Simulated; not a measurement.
# Ge3Zn3Li3, r2SCAN: a self-consistent calculation at fixed positions

Program: an electronic-structure code (development build), plane waves with its own PAW datasets. The cell is strained, with displaced atoms. It was generated, and needn't be a real material.

## Input

Lengths are in Å, energies in eV and positions fractional. Keys for the starting density, mixing and convergence are left out.

```yaml
crystal:
  lattice:
    - [2.1162, 3.668246, -0.002164]
    - [-2.127484, 3.674761, -0.001491]
    - [-0.001474, -0.004621, 9.287169]
  atoms:
    - { symbol: Ge, position: [0.957785, 0.992916, 0.996222] }
    - { symbol: Zn, position: [0.976406, 0.047107, 0.314192] }
    - { symbol: Zn, position: [0.052722, 0.000898, 0.705287] }
    - { symbol: Li, position: [0.260212, 0.328523, 0.519222] }
    - { symbol: Zn, position: [0.666179, 0.705144, 0.981972] }
    - { symbol: Li, position: [0.348726, 0.336408, 0.166382] }
    - { symbol: Li, position: [0.383034, 0.33311, 0.817935] }
    - { symbol: Ge, position: [0.650495, 0.700681, 0.363502] }
    - { symbol: Ge, position: [0.603563, 0.685263, 0.590704] }
kpoints:
  mp_grid: { grid: [5, 5, 2], shift: [0.0, 0.5, 0.0] }
magnetization:
  spin_polarized: false
scf:
  occupations: { method: fermi_dirac, width: 0.065 }
hamiltonian:
  pseudopotentials: { kind: paw }
  xc: r2scan
basis:
  ecutwfc: 500
```

## Result

- Free energy: -23501.5908 eV per cell, -2611.2879 eV per atom (its zero depends on the PAW datasets)
- Energy extrapolated to zero smearing: -23501.5832 eV per cell
- Valence electrons: 87
- k-points at the start of the run: 26
- Spin: not polarised

Electrons near each atom are the smooth valence density's integral over a sphere (radii in Å: Ge 1.40, Zn 1.40, Li 1.40). The spheres may overlap, only waves up to 11 Å⁻¹ are summed, and the values aren't ionic charges.

| Atom | Electrons |
|---|---|
| Ge 1 | 13.24 |
| Zn 2 | 11.37 |
| Zn 3 | 11.34 |
| Li 4 | 2.99 |
| Zn 5 | 11.53 |
| Li 6 | 2.62 |
| Li 7 | 2.75 |
| Ge 8 | 13.44 |
| Ge 9 | 13.39 |

Long-wave Fourier components of the smooth valence density, as the integral over the cell of the density times exp(-iG·r), in electrons:

| h k l | d, Å | Re | Im |
|---|---|---|---|
| 0 0 1 | 9.287 | -3.11 | -0.34 |
| 0 0 2 | 4.644 | 8.86 | 4.86 |
| 0 1 0 | 3.679 | 15.8 | 21.5 |
| 1 1 0 | 3.671 | 9.87 | -22.1 |
| 1 0 0 | 3.669 | 6.04 | 19.4 |
| 0 1 -1 | 3.421 | 8.32 | -5.00 |
| 0 1 1 | 3.420 | 6.92 | -3.52 |
| 1 1 -1 | 3.416 | 4.13 | 9.83 |
| 1 0 -1 | 3.413 | 3.48 | 1.06 |
| 1 1 1 | 3.413 | 6.30 | 15.7 |
| 1 0 1 | 3.412 | 15.8 | 0.07 |
| 0 0 3 | 3.096 | 36.9 | 5.55 |
| 0 1 -2 | 2.884 | -4.48 | 10.3 |
| 0 1 2 | 2.883 | -7.80 | 14.6 |

This state isn't known to be the ground state.
